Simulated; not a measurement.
# Dy4InGe4Ni2, LDA: a self-consistent calculation at fixed positions

Program: an electronic-structure code (development build), plane waves with its own PAW datasets. The cell is a known structure type with other elements put in, at an estimated volume. It was generated, and needn't be a real material.

## Input

Lengths are in Å, energies in eV and positions fractional. Keys for the starting density, mixing and convergence are left out.

```yaml
crystal:
  lattice:
    - [0.0, 4.211993, 0.0]
    - [7.700443, -2.105996, 0.0]
    - [2.21961, 0.0, -6.644497]
  atoms:
    - { symbol: Dy, position: [0.40907, 0.81814, 0.38928] }
    - { symbol: Dy, position: [0.59093, 0.18186, 0.61072] }
    - { symbol: Dy, position: [0.34474, 0.68948, 0.93673] }
    - { symbol: Dy, position: [0.65526, 0.31052, 0.06327] }
    - { symbol: In, position: [0.0, 0.0, 0.0] }
    - { symbol: Ge, position: [0.20178, 0.40356, 0.73411] }
    - { symbol: Ge, position: [0.79822, 0.59644, 0.26589] }
    - { symbol: Ge, position: [0.0649, 0.1298, 0.33817] }
    - { symbol: Ge, position: [0.9351, 0.8702, 0.66183] }
    - { symbol: Ni, position: [0.21761, 0.43522, 0.3593] }
    - { symbol: Ni, position: [0.78239, 0.56478, 0.6407] }
kpoints:
  mp_grid: { grid: [5, 3, 3], shift: [0.5, 0.5, 0.5] }
magnetization:
  spin_polarized: false
scf:
  occupations: { method: fermi_dirac, width: 0.0226 }
  lower_state_search: "off"
hamiltonian:
  pseudopotentials: { kind: paw }
  xc: lda
basis:
  ecutwfc: 420
```

## Result

- Free energy: -75423.1236 eV per cell, -6856.6476 eV per atom (its zero depends on the PAW datasets)
- Energy extrapolated to zero smearing: -75422.9380 eV per cell
- Valence electrons: 185
- k-points at the start of the run: 23
- Spin: not polarised

Electrons near each atom are the smooth valence density's integral over a sphere (radii in Å: Dy 1.40, In 1.40, Ge 1.40, Ni 1.38). The spheres may overlap, only waves up to 11 Å⁻¹ are summed, and the values aren't ionic charges.

| Atom | Electrons |
|---|---|
| Dy 1 | 17.96 |
| Dy 2 | 17.96 |
| Dy 3 | 17.98 |
| Dy 4 | 17.98 |
| In 5 | 11.54 |
| Ge 6 | 13.15 |
| Ge 7 | 13.15 |
| Ge 8 | 13.23 |
| Ge 9 | 13.23 |
| Ni 10 | 17.79 |
| Ni 11 | 17.79 |

Long-wave Fourier components of the smooth valence density, as its integral over the cell times exp(-iG·r), in electrons:

| h k l | d, Å | Re | Im |
|---|---|---|---|
| 0 1 0 | 7.304 | -21.7 | 0.00 |
| 0 0 1 | 6.644 | -20.6 | 0.00 |
| 0 1 1 | 5.940 | -3.28 | 0.00 |
| 0 1 -1 | 4.285 | 4.76 | 0.00 |
| 1 -1 0 | 4.047 | 0.42 | 0.00 |
| 1 0 0 | 4.047 | 0.42 | 0.00 |
| 0 2 1 | 3.739 | -8.99 | 0.00 |
| 0 2 0 | 3.652 | -4.20 | 0.00 |
| 1 0 1 | 3.600 | -12.3 | 0.00 |
| 1 -1 -1 | 3.600 | -12.3 | 0.00 |
| 0 1 2 | 3.466 | -1.69 | 0.00 |
| 1 -1 1 | 3.329 | 7.35 | 0.00 |
| 1 0 -1 | 3.329 | 7.35 | 0.00 |
| 0 0 2 | 3.322 | -2.91 | 0.00 |

This state isn't known to be the ground state.
